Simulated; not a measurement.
# Al4C3, r2SCAN: a self-consistent calculation at fixed positions

Program: an electronic-structure code (development build), plane waves with its own PAW datasets. The cell is strained, with displaced atoms. It was generated, and needn't be a real material.

## Input

Lengths are in Å, energies in eV and positions fractional. Keys for the starting density, mixing and convergence are left out.

```yaml
crystal:
  lattice:
    - [3.383214, 0.003937, -0.053699]
    - [-1.688197, 2.923191, 0.020232]
    - [-1.824785, 0.953973, 8.488708]
  atoms:
    - { symbol: Al, position: [0.110825, 0.908697, 0.376234] }
    - { symbol: Al, position: [0.905464, 0.114797, 0.637842] }
    - { symbol: C, position: [0.177315, 0.804357, 0.610921] }
    - { symbol: C, position: [0.813699, 0.26133, 0.35232] }
    - { symbol: Al, position: [0.253061, 0.648052, 0.87827] }
    - { symbol: Al, position: [0.753388, 0.255971, 0.104762] }
    - { symbol: C, position: [0.940307, 0.01629, 0.009554] }
kpoints:
  mp_grid: { grid: [6, 6, 2], shift: [0.5, 0.0, 0.0] }
magnetization:
  spin_polarized: false
scf:
  occupations: { method: fermi_dirac, width: 0.0472 }
  lower_state_search: "off"
hamiltonian:
  pseudopotentials: { kind: paw }
  xc: r2scan
basis:
  ecutwfc: 500
```

## Result

- Free energy: -2914.0155 eV per cell, -416.2879 eV per atom (its zero depends on the PAW datasets)
- Energy extrapolated to zero smearing: -2914.0126 eV per cell
- Valence electrons: 24
- k-points at the start of the run: 36
- Spin: not polarised

Electrons near each atom are the smooth valence density's integral over a sphere (radii in Å: Al 1.40, C 1.06). The spheres may overlap, only waves up to 11 Å⁻¹ are summed, and the values aren't ionic charges.

| Atom | Electrons |
|---|---|
| Al 1 | 3.13 |
| Al 2 | 2.96 |
| C 3 | 4.05 |
| C 4 | 4.01 |
| Al 5 | 2.36 |
| Al 6 | 2.99 |
| C 7 | 4.01 |

Long-wave Fourier components of the smooth valence density, as its integral over the cell times exp(-iG·r), in electrons:

| h k l | d, Å | Re | Im |
|---|---|---|---|
| 0 0 1 | 8.461 | -1.19 | -0.56 |
| 0 0 2 | 4.230 | 2.90 | -0.36 |
| 1 -1 -1 | 2.914 | 3.02 | 1.66 |
| 0 1 0 | 2.907 | 3.52 | -0.59 |
| 1 0 0 | 2.902 | 5.03 | 0.99 |
| 1 0 -1 | 2.874 | -2.99 | 1.51 |
| 0 1 1 | 2.848 | -2.18 | -0.30 |
| 1 -1 0 | 2.835 | -2.26 | 0.47 |
| 0 0 3 | 2.820 | 6.14 | 0.68 |
| 1 -1 -2 | 2.682 | 4.03 | 1.29 |
| 0 1 -1 | 2.661 | 4.53 | -1.00 |
| 1 0 1 | 2.631 | 3.54 | 0.99 |
| 1 0 -2 | 2.571 | 4.80 | 0.34 |
| 0 1 2 | 2.530 | 5.46 | -0.49 |

This state isn't known to be the ground state.
